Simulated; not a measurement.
# SiRh, PBE: a self-consistent calculation at fixed positions

Program: an electronic-structure code (development build), plane waves with its own PAW datasets. The cell is a known structure type with other elements put in, at an estimated volume. It was generated, and needn't be a real material.

## Input

Lengths are in Å, energies in eV and positions fractional. Keys for the starting density, mixing and convergence are left out.

```yaml
crystal:
  lattice:
    - [2.871206, 0.0, 0.0]
    - [0.0, 2.871206, 0.0]
    - [0.0, 0.0, 2.871206]
  atoms:
    - { symbol: Si, position: [0.5, 0.5, 0.5] }
    - { symbol: Rh, position: [0.0, 0.0, 0.0] }
kpoints:
  mp_grid: { grid: [6, 6, 6], shift: [0.0, 0.0, 0.0] }
magnetization:
  spin_polarized: false
scf:
  occupations: { method: fermi_dirac, width: 0.1102 }
  lower_state_search: "off"
hamiltonian:
  pseudopotentials: { kind: paw }
  xc: pbe
basis:
  ecutwfc: 420
```

## Result

- Free energy: -7039.5470 eV per cell, -3519.7735 eV per atom (its zero depends on the PAW datasets)
- Energy extrapolated to zero smearing: -7039.5176 eV per cell
- Valence electrons: 21
- k-points at the start of the run: 20
- Spin: not polarised

Electrons near each atom are the smooth valence density's integral over a sphere (radii in Å: Si 1.40, Rh 1.40). The spheres may overlap, only waves up to 11 Å⁻¹ are summed, and the values aren't ionic charges.

| Atom | Electrons |
|---|---|
| Si 1 | 4.05 |
| Rh 2 | 16.90 |

Long-wave Fourier components of the smooth valence density, as its integral over the cell times exp(-iG·r), in electrons:

| h k l | d, Å | Re | Im |
|---|---|---|---|
| 0 0 1 | 2.871 | 9.42 | 0.00 |
| 0 1 0 | 2.871 | 9.42 | 0.00 |
| 1 0 0 | 2.871 | 9.42 | 0.00 |
| 0 1 1 | 2.030 | 6.85 | 0.00 |
| 0 1 -1 | 2.030 | 6.85 | 0.00 |
| 1 0 1 | 2.030 | 6.85 | 0.00 |
| 1 0 -1 | 2.030 | 6.85 | 0.00 |
| 1 1 0 | 2.030 | 6.85 | 0.00 |
| 1 -1 0 | 2.030 | 6.85 | 0.00 |
| 1 1 1 | 1.658 | 4.90 | 0.00 |
| 1 1 -1 | 1.658 | 4.90 | 0.00 |
| 1 -1 1 | 1.658 | 4.90 | 0.00 |
| 1 -1 -1 | 1.658 | 4.90 | 0.00 |
| 0 0 2 | 1.436 | 3.17 | 0.00 |

This state isn't known to be the ground state.
